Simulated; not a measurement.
# SnLi2Au, LDA: a self-consistent calculation at fixed positions

Program: an electronic-structure code (development build), plane waves with its own PAW datasets. The cell is a known structure type with other elements put in, at an estimated volume. It was generated, and needn't be a real material.

## Input

Lengths are in Å, energies in eV and positions fractional. Keys for the starting density, mixing and convergence are left out.

```yaml
crystal:
  lattice:
    - [0.0, 3.247321, 3.247321]
    - [3.247321, 0.0, 3.247321]
    - [3.247321, 3.247321, 0.0]
  atoms:
    - { symbol: Sn, position: [0.0, 0.0, 0.0] }
    - { symbol: Li, position: [0.25, 0.25, 0.25] }
    - { symbol: Li, position: [0.5, 0.5, 0.5] }
    - { symbol: Au, position: [0.75, 0.75, 0.75] }
kpoints:
  mp_grid: { grid: [5, 5, 5], shift: [0.0, 0.0, 0.0] }
magnetization:
  spin_polarized: false
scf:
  occupations: { method: fermi_dirac, width: 0.0273 }
  lower_state_search: "off"
hamiltonian:
  pseudopotentials: { kind: paw }
  xc: lda
basis:
  ecutwfc: 420
```

## Result

- Free energy: -19150.1433 eV per cell, -4787.5358 eV per atom (its zero depends on the PAW datasets)
- Energy extrapolated to zero smearing: -19150.1411 eV per cell
- Valence electrons: 39
- k-points at the start of the run: 10
- Spin: not polarised

Electrons near each atom are the smooth valence density's integral over a sphere (radii in Å: Sn 1.40, Li 1.40, Au 1.40). The spheres may overlap, only waves up to 11 Å⁻¹ are summed, and the values aren't ionic charges.

| Atom | Electrons |
|---|---|
| Sn 1 | 12.36 |
| Li 2 | 2.73 |
| Li 3 | 2.73 |
| Au 4 | 17.91 |

Long-wave Fourier components of the smooth valence density, as its integral over the cell times exp(-iG·r), in electrons:

| h k l | d, Å | Re | Im |
|---|---|---|---|
| 0 0 1 | 3.750 | 7.55 | 11.7 |
| 0 1 0 | 3.750 | 7.55 | 11.7 |
| 1 0 0 | 3.750 | 7.55 | 11.7 |
| 1 1 1 | 3.750 | 7.55 | -11.7 |
| 0 1 1 | 3.247 | -3.77 | 0.00 |
| 1 0 1 | 3.247 | -3.77 | 0.00 |
| 1 1 0 | 3.247 | -3.77 | 0.00 |
| 0 1 -1 | 2.296 | 18.0 | 0.00 |
| 1 0 -1 | 2.296 | 18.0 | 0.00 |
| 1 1 2 | 2.296 | 18.0 | 0.00 |
| 1 -1 0 | 2.296 | 18.0 | 0.00 |
| 1 2 1 | 2.296 | 18.0 | 0.00 |
| 2 1 1 | 2.296 | 18.0 | 0.00 |
| 0 1 2 | 1.958 | 3.58 | -5.25 |

This state isn't known to be the ground state.
